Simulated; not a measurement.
# Au2Se8Zn2, r2SCAN: a self-consistent calculation at fixed positions

Program: an electronic-structure code (development build), plane waves with its own PAW datasets. The cell is a known structure type with other elements put in, at an estimated volume. It was generated, and needn't be a real material.

## Input

Lengths are in Å, energies in eV and positions fractional. Keys for the starting density, mixing and convergence are left out.

```yaml
crystal:
  lattice:
    - [4.290792, 0.0, 0.0]
    - [0.0, 7.400077, 0.0]
    - [-0.467476, 0.0, 8.034384]
  atoms:
    - { symbol: Au, position: [0.5, 0.0, 0.0] }
    - { symbol: Au, position: [0.5, 0.5, 0.0] }
    - { symbol: Se, position: [0.0742, 0.25, 0.6384] }
    - { symbol: Se, position: [0.9258, 0.75, 0.3616] }
    - { symbol: Se, position: [0.4162, 0.0013, 0.6951] }
    - { symbol: Se, position: [0.5838, 0.5013, 0.3049] }
    - { symbol: Se, position: [0.5838, 0.9987, 0.3049] }
    - { symbol: Se, position: [0.4162, 0.4987, 0.6951] }
    - { symbol: Zn, position: [0.9752, 0.25, 0.3423] }
    - { symbol: Zn, position: [0.0248, 0.75, 0.6577] }
    - { symbol: Se, position: [0.1445, 0.25, 0.0623] }
    - { symbol: Se, position: [0.8555, 0.75, 0.9377] }
kpoints:
  mp_grid: { grid: [4, 3, 3], shift: [0.5, 0.0, 0.5] }
magnetization:
  spin_polarized: false
scf:
  occupations: { method: cold, width: 0.0727 }
  lower_state_search: "off"
hamiltonian:
  pseudopotentials: { kind: paw }
  xc: r2scan
basis:
  ecutwfc: 500
```

## Result

- Free energy: -76804.6091 eV per cell, -6400.3841 eV per atom (its zero depends on the PAW datasets)
- Energy extrapolated to zero smearing: -76804.6081 eV per cell
- Valence electrons: 190
- k-points at the start of the run: 12
- Spin: not polarised

Electrons near each atom are the smooth valence density's integral over a sphere (radii in Å: Au 1.40, Se 1.40, Zn 1.40). The spheres may overlap, only waves up to 11 Å⁻¹ are summed, and the values aren't ionic charges.

| Atom | Electrons |
|---|---|
| Au 1 | 18.06 |
| Au 2 | 18.06 |
| Se 3 | 15.08 |
| Se 4 | 15.08 |
| Se 5 | 15.14 |
| Se 6 | 15.14 |
| Se 7 | 15.14 |
| Se 8 | 15.14 |
| Zn 9 | 11.40 |
| Zn 10 | 11.40 |
| Se 11 | 15.19 |
| Se 12 | 15.19 |

Long-wave Fourier components of the smooth valence density, as its integral over the cell times exp(-iG·r), in electrons:

| h k l | d, Å | Re | Im |
|---|---|---|---|
| 0 0 1 | 8.034 | 11.1 | 0.00 |
| 0 1 1 | 5.443 | -6.52 | 0.00 |
| 0 1 -1 | 5.443 | 6.52 | 0.00 |
| 1 0 0 | 4.284 | -15.8 | 0.00 |
| 0 0 2 | 4.017 | -4.23 | 0.00 |
| 1 0 -1 | 3.874 | -50.7 | 0.00 |
| 1 1 0 | 3.707 | -27.3 | 0.00 |
| 1 -1 0 | 3.707 | 27.3 | 0.00 |
| 0 2 0 | 3.700 | 8.68 | 0.00 |
| 1 0 1 | 3.692 | 3.34 | 0.00 |
| 0 1 2 | 3.530 | -23.7 | 0.00 |
| 0 1 -2 | 3.530 | 23.7 | 0.00 |
| 1 1 -1 | 3.433 | -7.03 | 0.00 |
| 1 -1 -1 | 3.433 | 7.03 | 0.00 |

This state isn't known to be the ground state.
